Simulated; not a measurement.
# Ce6Sn2, PBE +U: a self-consistent calculation at fixed positions

Program: an electronic-structure code (development build), plane waves with its own PAW datasets. The cell matches entry 1524382 of the Crystallography Open Database, at 1.034 times its volume per atom.

## Input

Lengths are in Å, energies in eV and positions fractional. Keys for the starting density, mixing and convergence are left out.

```yaml
crystal:
  lattice:
    - [9.9633704, 0.0, 0.0]
    - [0.0, 4.9816852, 0.0]
    - [0.0, 0.0, 4.9816852]
  atoms:
    - { symbol: Ce, position: [0.0, 0.5, 0.5] }
    - { symbol: Ce, position: [0.5, 0.5, 0.5] }
    - { symbol: Ce, position: [0.25, 0.0, 0.5] }
    - { symbol: Ce, position: [0.75, 0.0, 0.5] }
    - { symbol: Ce, position: [0.25, 0.5, 0.0] }
    - { symbol: Ce, position: [0.75, 0.5, 0.0] }
    - { symbol: Sn, position: [0.0, 0.0, 0.0] }
    - { symbol: Sn, position: [0.5, 0.0, 0.0] }
kpoints:
  mp_grid: { grid: [2, 4, 4], shift: [0.5, 0.0, 0.0] }
magnetization:
  spin_polarized: true
scf:
  occupations: { method: fermi_dirac }
hamiltonian:
  pseudopotentials: { kind: paw }
  xc: pbe
  hubbard:
    projectors: all-electron-ortho-atomic
    sites: [{ species: Ce, l: f, u: 6.01, j: 0.87 }]
basis:
  ecutwfc: 420
```

## Result

- Free energy: -51501.4205 eV per cell, -6437.6776 eV per atom (its zero depends on the PAW datasets)
- Energy extrapolated to zero smearing: -51501.2764 eV per cell
- Valence electrons: 100
- k-points at the start of the run: 6
- Spin: collinear
- Total spin moment of the cell: about 8.0 μB

Electrons near each atom are the smooth valence density's integral over a sphere (radii in Å: Ce 1.40, Sn 1.40). The spheres may overlap, only waves up to 11 Å⁻¹ are summed, and the values aren't ionic charges. The spin moments are the program's own, from other spheres that don't overlap.

| Atom | Electrons | Spin moment, μB |
|---|---|---|
| Ce 1 | 9.40 | 1.19 |
| Ce 2 | 9.40 | 1.19 |
| Ce 3 | 9.40 | 1.20 |
| Ce 4 | 9.40 | 1.20 |
| Ce 5 | 9.40 | 1.20 |
| Ce 6 | 9.40 | 1.20 |
| Sn 7 | 12.28 | -0.01 |
| Sn 8 | 12.28 | -0.01 |

Long-wave Fourier components of the smooth valence density, as its integral over the cell times exp(-iG·r), in electrons:

| h k l | d, Å | Re | Im |
|---|---|---|---|
| 0 0 1 | 4.982 | 6.08 | 0.00 |
| 0 1 0 | 4.982 | 6.08 | 0.00 |
| 2 0 0 | 4.982 | 6.09 | 0.00 |
| 0 1 1 | 3.523 | 7.14 | 0.00 |
| 0 1 -1 | 3.523 | 7.14 | 0.00 |
| 2 0 1 | 3.523 | 7.13 | 0.00 |
| 2 0 -1 | 3.523 | 7.13 | 0.00 |
| 2 1 0 | 3.523 | 7.13 | 0.00 |
| 2 -1 0 | 3.523 | 7.13 | 0.00 |
| 2 1 1 | 2.876 | 41.0 | 0.00 |
| 2 1 -1 | 2.876 | 41.0 | 0.00 |
| 2 -1 1 | 2.876 | 41.0 | 0.00 |
| 2 -1 -1 | 2.876 | 41.0 | 0.00 |
| 0 0 2 | 2.491 | 32.3 | 0.00 |

This state isn't known to be the ground state. An open f shell has many self-consistent states, and a run often ends in a higher one.
